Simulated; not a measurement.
# Ta2Al2O8, PBE: a self-consistent calculation at fixed positions

Program: an electronic-structure code (development build), plane waves with its own PAW datasets. The cell is strained, with displaced atoms. It was generated, and needn't be a real material.

## Input

Lengths are in Å, energies in eV and positions fractional. Keys for the starting density, mixing and convergence are left out.

```yaml
crystal:
  lattice:
    - [0.010841, 3.747795, -0.020601]
    - [6.11532, -1.856478, -0.004765]
    - [1.997494, 0.039153, -6.142909]
  atoms:
    - { symbol: Ta, position: [0.109674, 0.197114, 0.775261] }
    - { symbol: Ta, position: [0.887509, 0.779839, 0.226758] }
    - { symbol: Al, position: [0.197574, 0.407377, 0.182535] }
    - { symbol: Al, position: [0.807142, 0.588091, 0.835251] }
    - { symbol: O, position: [0.141748, 0.273652, 0.4764] }
    - { symbol: O, position: [0.850172, 0.721167, 0.52284] }
    - { symbol: O, position: [0.287225, 0.519705, 0.850498] }
    - { symbol: O, position: [0.738717, 0.471155, 0.134136] }
    - { symbol: O, position: [0.066168, 0.117911, 0.130376] }
    - { symbol: O, position: [0.942046, 0.885642, 0.861868] }
    - { symbol: O, position: [0.662044, 0.290321, 0.796949] }
    - { symbol: O, position: [0.356943, 0.718932, 0.184726] }
kpoints:
  mp_grid: { grid: [5, 3, 3], shift: [0.5, 0.0, 0.5] }
magnetization:
  spin_polarized: false
scf:
  occupations: { method: fermi_dirac }
  lower_state_search: "off"
hamiltonian:
  pseudopotentials: { kind: paw }
  xc: pbe
basis:
  ecutwfc: 420
```

## Result

- Free energy: -25493.6746 eV per cell, -2124.4729 eV per atom (its zero depends on the PAW datasets)
- Energy extrapolated to zero smearing: -25493.6746 eV per cell
- Valence electrons: 80
- k-points at the start of the run: 23
- Spin: not polarised

Electrons near each atom are the smooth valence density's integral over a sphere (radii in Å: Ta 1.40, Al 1.40, O 0.95). The spheres may overlap, only waves up to 11 Å⁻¹ are summed, and the values aren't ionic charges.

| Atom | Electrons |
|---|---|
| Ta 1 | 12.19 |
| Ta 2 | 12.00 |
| Al 3 | 3.76 |
| Al 4 | 3.91 |
| O 5 | 5.82 |
| O 6 | 5.76 |
| O 7 | 5.85 |
| O 8 | 5.90 |
| O 9 | 5.80 |
| O 10 | 5.90 |
| O 11 | 5.88 |
| O 12 | 5.91 |

Long-wave Fourier components of the smooth valence density, as its integral over the cell times exp(-iG·r), in electrons:

| h k l | d, Å | Re | Im |
|---|---|---|---|
| 0 0 1 | 6.138 | 12.2 | 0.64 |
| 0 1 0 | 5.816 | -4.86 | -0.08 |
| 0 1 1 | 5.086 | 17.7 | 0.94 |
| 0 1 -1 | 3.687 | -16.1 | -0.41 |
| 1 0 0 | 3.569 | 20.2 | 0.45 |
| 1 -1 0 | 3.565 | 22.2 | -0.63 |
| 1 0 1 | 3.238 | 3.26 | -0.31 |
| 1 -1 -1 | 3.203 | 3.47 | -1.16 |
| 0 1 2 | 3.149 | 2.82 | 0.50 |
| 0 0 2 | 3.069 | -14.0 | -0.74 |
| 0 2 1 | 3.017 | 9.35 | 1.70 |
| 1 -1 1 | 2.975 | -4.97 | 0.87 |
| 1 0 -1 | 2.952 | -4.74 | -0.11 |
| 0 2 0 | 2.908 | -17.2 | -0.92 |

This state isn't known to be the ground state.
